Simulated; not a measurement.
# Os2H2Lu, r2SCAN: a self-consistent calculation at fixed positions

Program: an electronic-structure code (development build), plane waves with its own PAW datasets. The cell is a known structure type with other elements put in, then strained and with its atoms displaced. It was generated, and needn't be a real material.

## Input

Lengths are in Å, energies in eV and positions fractional. Keys for the starting density, mixing and convergence are left out.

```yaml
crystal:
  lattice:
    - [3.775315, -0.000528, -0.001003]
    - [-1.888114, 3.367936, 0.004536]
    - [-0.001024, 0.004756, 3.904843]
  atoms:
    - { symbol: Os, position: [0.337859, 0.625213, 0.52025] }
    - { symbol: Os, position: [0.649324, 0.334495, 0.534925] }
    - { symbol: H, position: [0.665881, 0.33154, 0.954905] }
    - { symbol: H, position: [0.307145, 0.696739, 0.00341] }
    - { symbol: Lu, position: [0.957397, 0.925769, 0.965327] }
kpoints:
  mp_grid: { grid: [6, 5, 5], shift: [0.5, 0.5, 0.0] }
magnetization:
  spin_polarized: false
scf:
  occupations: { method: fermi_dirac }
  lower_state_search: "off"
hamiltonian:
  pseudopotentials: { kind: paw }
  xc: r2scan
basis:
  ecutwfc: 500
```

## Result

- Free energy: -37565.8033 eV per cell, -7513.1607 eV per atom (its zero depends on the PAW datasets)
- Energy extrapolated to zero smearing: -37565.7739 eV per cell
- Valence electrons: 59
- k-points at the start of the run: 75
- Spin: not polarised

Electrons near each atom are the smooth valence density's integral over a sphere (radii in Å: Os 1.40, H 0.66, Lu 1.40). The spheres may overlap, only waves up to 11 Å⁻¹ are summed, and the values aren't ionic charges.

| Atom | Electrons |
|---|---|
| Os 1 | 16.47 |
| Os 2 | 16.59 |
| H 3 | 0.80 |
| H 4 | 0.73 |
| Lu 5 | 23.48 |

Long-wave Fourier components of the smooth valence density, as its integral over the cell times exp(-iG·r), in electrons:

| h k l | d, Å | Re | Im |
|---|---|---|---|
| 0 0 1 | 3.905 | -1.71 | 8.44 |
| 0 1 0 | 3.368 | 3.52 | 6.82 |
| 1 -1 0 | 3.294 | 10.7 | -3.23 |
| 1 0 0 | 3.293 | 5.83 | 4.33 |
| 0 1 1 | 2.553 | 21.5 | 9.32 |
| 0 1 -1 | 2.547 | 22.7 | 6.57 |
| 1 -1 -1 | 2.520 | 17.1 | -5.90 |
| 1 0 1 | 2.518 | 20.6 | 5.97 |
| 1 0 -1 | 2.516 | 23.7 | 2.69 |
| 1 -1 1 | 2.516 | 19.9 | -1.29 |
| 0 0 2 | 1.952 | 21.1 | 1.95 |
| 1 -2 0 | 1.930 | 19.1 | -9.08 |
| 1 1 0 | 1.929 | 19.0 | 9.57 |
| 2 -1 0 | 1.888 | 21.3 | 0.62 |

This state isn't known to be the ground state.
